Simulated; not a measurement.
# Pt4Os2, PBEsol: a self-consistent calculation at fixed positions

Program: an electronic-structure code (development build), plane waves with its own PAW datasets. The cell is a known structure type with other elements put in, at an estimated volume. It was generated, and needn't be a real material.

## Input

Lengths are in Å, energies in eV and positions fractional. Keys for the starting density, mixing and convergence are left out.

```yaml
crystal:
  lattice:
    - [5.200014, 0.0, 0.0]
    - [0.0, 5.200014, 0.0]
    - [0.0, 0.0, 3.677638]
  atoms:
    - { symbol: Pt, position: [0.313, 0.313, 0.0] }
    - { symbol: Pt, position: [0.187, 0.813, 0.5] }
    - { symbol: Pt, position: [0.687, 0.687, 0.0] }
    - { symbol: Pt, position: [0.813, 0.187, 0.5] }
    - { symbol: Os, position: [0.0, 0.0, 0.0] }
    - { symbol: Os, position: [0.5, 0.5, 0.5] }
kpoints:
  mp_grid: { grid: [4, 4, 5], shift: [0.5, 0.5, 0.5] }
magnetization:
  spin_polarized: false
scf:
  occupations: { method: fermi_dirac, width: 0.0379 }
  lower_state_search: "off"
hamiltonian:
  pseudopotentials: { kind: paw }
  xc: pbesol
basis:
  ecutwfc: 420
```

## Result

- Free energy: -72025.9333 eV per cell, -12004.3222 eV per atom (its zero depends on the PAW datasets)
- Energy extrapolated to zero smearing: -72025.9224 eV per cell
- Valence electrons: 104
- k-points at the start of the run: 9
- Spin: not polarised

Electrons near each atom are the smooth valence density's integral over a sphere (radii in Å: Pt 1.40, Os 1.40). The spheres may overlap, only waves up to 11 Å⁻¹ are summed, and the values aren't ionic charges.

| Atom | Electrons |
|---|---|
| Pt 1 | 17.61 |
| Pt 2 | 17.61 |
| Pt 3 | 17.61 |
| Pt 4 | 17.61 |
| Os 5 | 16.18 |
| Os 6 | 16.18 |

Long-wave Fourier components of the smooth valence density, as its integral over the cell times exp(-iG·r), in electrons:

| h k l | d, Å | Re | Im |
|---|---|---|---|
| 1 1 0 | 3.677 | 28.9 | 0.00 |
| 1 -1 0 | 3.677 | 28.9 | 0.00 |
| 0 1 1 | 3.003 | 1.36 | 0.00 |
| 0 1 -1 | 3.003 | 1.36 | 0.00 |
| 1 0 1 | 3.003 | 1.36 | 0.00 |
| 1 0 -1 | 3.003 | 1.36 | 0.00 |
| 1 1 1 | 2.600 | -31.7 | 0.00 |
| 1 1 -1 | 2.600 | -31.7 | 0.00 |
| 1 -1 1 | 2.600 | 31.7 | 0.00 |
| 1 -1 -1 | 2.600 | 31.7 | 0.00 |
| 0 2 0 | 2.600 | -10.6 | 0.00 |
| 2 0 0 | 2.600 | -10.6 | 0.00 |
| 1 2 0 | 2.325 | 21.3 | 0.00 |
| 1 -2 0 | 2.325 | -21.3 | 0.00 |

This state isn't known to be the ground state.
